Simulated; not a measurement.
# Ag2Cl6, revPBE0: a self-consistent calculation at fixed positions

Program: an electronic-structure code (development build), plane waves with its own PAW datasets. The cell is a known structure type with other elements put in, at an estimated volume. It was generated, and needn't be a real material.

## Input

Lengths are in Å, energies in eV and positions fractional. Keys for the starting density, mixing and convergence are left out.

```yaml
crystal:
  lattice:
    - [3.163992, 5.480195, 0.0]
    - [-3.163992, 5.480195, 0.0]
    - [0.0, -3.653463, 5.893714]
  atoms:
    - { symbol: Ag, position: [0.182, 0.182, 0.546] }
    - { symbol: Ag, position: [0.818, 0.818, 0.454] }
    - { symbol: Cl, position: [0.422, 0.0785, 0.2415] }
    - { symbol: Cl, position: [0.741, 0.422, 0.2415] }
    - { symbol: Cl, position: [0.0785, 0.741, 0.2415] }
    - { symbol: Cl, position: [0.578, 0.9215, 0.7585] }
    - { symbol: Cl, position: [0.259, 0.578, 0.7585] }
    - { symbol: Cl, position: [0.9215, 0.259, 0.7585] }
kpoints:
  mp_grid: { grid: [2, 2, 2], shift: [0, 0, 0] }
magnetization:
  spin_polarized: false
scf:
  occupations: { method: methfessel_paxton, width: 0.1853 }
hamiltonian:
  pseudopotentials: { kind: paw }
  xc: revpbe0
basis:
  ecutwfc: 420
```

## Result

The hybrid ran on the mesh above. Its free energy and density were then corrected to a 4×4×3 mesh, by adding the change that a revPBE run showed between the two meshes.

- Free energy: -21687.0175 eV per cell, -2710.8772 eV per atom (its zero depends on the PAW datasets)
- Valence electrons: 80
- k-points at the start of the run: 4
- Spin: not polarised

Electrons near each atom are the smooth valence density's integral over a sphere (radii in Å: Ag 1.40, Cl 1.28). The spheres may overlap, only waves up to 11 Å⁻¹ are summed, and the values aren't ionic charges.

| Atom | Electrons |
|---|---|
| Ag 1 | 17.92 |
| Ag 2 | 17.92 |
| Cl 3 | 6.08 |
| Cl 4 | 6.08 |
| Cl 5 | 6.08 |
| Cl 6 | 6.08 |
| Cl 7 | 6.08 |
| Cl 8 | 6.08 |

Long-wave Fourier components of the smooth valence density, as its integral over the cell times exp(-iG·r), in electrons:

| h k l | d, Å | Re | Im |
|---|---|---|---|
| 0 0 1 | 5.894 | -30.2 | 0.00 |
| 0 1 0 | 5.234 | 12.7 | 0.00 |
| 1 0 0 | 5.234 | 12.7 | 0.00 |
| 1 1 -1 | 5.234 | 12.7 | 0.00 |
| 0 1 -1 | 4.658 | -21.1 | 0.00 |
| 1 0 -1 | 4.658 | -21.1 | 0.00 |
| 1 1 0 | 4.658 | -21.1 | 0.00 |
| 0 1 1 | 3.441 | -3.19 | 0.00 |
| 1 0 1 | 3.441 | -3.19 | 0.00 |
| 1 1 -2 | 3.441 | -3.19 | 0.00 |
| 1 -1 0 | 3.164 | 14.9 | 0.00 |
| 1 2 -1 | 3.164 | 14.9 | 0.00 |
| 2 1 -1 | 3.164 | 14.9 | 0.00 |
| 0 1 -2 | 2.971 | 21.3 | 0.00 |

This state isn't known to be the ground state.
